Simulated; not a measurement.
# CuPdSe2, r2SCAN0: a self-consistent calculation at fixed positions

Program: an electronic-structure code (development build), plane waves with its own PAW datasets. The cell is a known structure type with other elements put in, then strained and with its atoms displaced. It was generated, and needn't be a real material.

## Input

Lengths are in Å, energies in eV and positions fractional. Keys for the starting density, mixing and convergence are left out.

```yaml
crystal:
  lattice:
    - [1.787069, 3.095414, 0.030616]
    - [-1.75067, 3.074399, -0.011063]
    - [0.06234, -2.036434, 6.278342]
  atoms:
    - { symbol: Cu, position: [0.120567, 0.169436, 0.438969], spin: 1.0 }
    - { symbol: Pd, position: [0.005975, 0.004764, 0.988514], spin: -1.0 }
    - { symbol: Se, position: [0.290061, 0.257498, 0.799562], spin: 0.0 }
    - { symbol: Se, position: [0.71979, 0.77517, 0.224524], spin: 0.0 }
kpoints:
  mp_grid: { grid: [4, 4, 2], shift: [0, 0, 0] }
magnetization:
  spin_polarized: true
scf:
  occupations: { method: fermi_dirac }
hamiltonian:
  pseudopotentials: { kind: paw }
  xc: r2scan0
basis:
  ecutwfc: 500
```

## Result

The hybrid ran on the mesh above. Its free energy and density were then corrected to a 6×6×3 mesh, by adding the change that an r2SCAN run showed between the two meshes.

- Free energy: -24568.7665 eV per cell, -6142.1916 eV per atom (its zero depends on the PAW datasets)
- Valence electrons: 69
- k-points at the start of the run: 20
- Spin: collinear
- Total spin moment of the cell: about -0.6 μB

Electrons near each atom are the smooth valence density's integral over a sphere (radii in Å: Cu 1.40, Pd 1.40, Se 1.40). The spheres may overlap, only waves up to 11 Å⁻¹ are summed, and the values aren't ionic charges. The spin moments are the program's own, from other spheres that don't overlap.

| Atom | Electrons | Spin moment, μB |
|---|---|---|
| Cu 1 | 18.71 | -0.03 |
| Pd 2 | 17.76 | -0.30 |
| Se 3 | 15.41 | -0.07 |
| Se 4 | 15.32 | -0.05 |

Long-wave Fourier components of the smooth valence density, as its integral over the cell times exp(-iG·r), in electrons:

| h k l | d, Å | Re | Im |
|---|---|---|---|
| 0 0 1 | 6.284 | 6.33 | -5.98 |
| 0 0 2 | 3.142 | 2.97 | 15.1 |
| 1 0 0 | 3.055 | 17.7 | -10.4 |
| 1 1 -1 | 3.041 | 18.8 | 10.3 |
| 0 1 0 | 3.006 | 20.0 | -13.3 |
| 1 1 0 | 2.937 | -13.2 | -12.0 |
| 0 1 -1 | 2.919 | -10.9 | 13.7 |
| 1 0 -1 | 2.911 | -16.0 | 10.9 |
| 1 0 1 | 2.609 | 15.2 | 3.51 |
| 1 1 -2 | 2.574 | 17.0 | -8.96 |
| 0 1 1 | 2.542 | 18.2 | 5.57 |
| 1 1 1 | 2.395 | 0.65 | 14.4 |
| 0 1 -2 | 2.393 | -3.35 | -14.6 |
| 1 0 -2 | 2.360 | 5.18 | -15.1 |

This state isn't known to be the ground state.
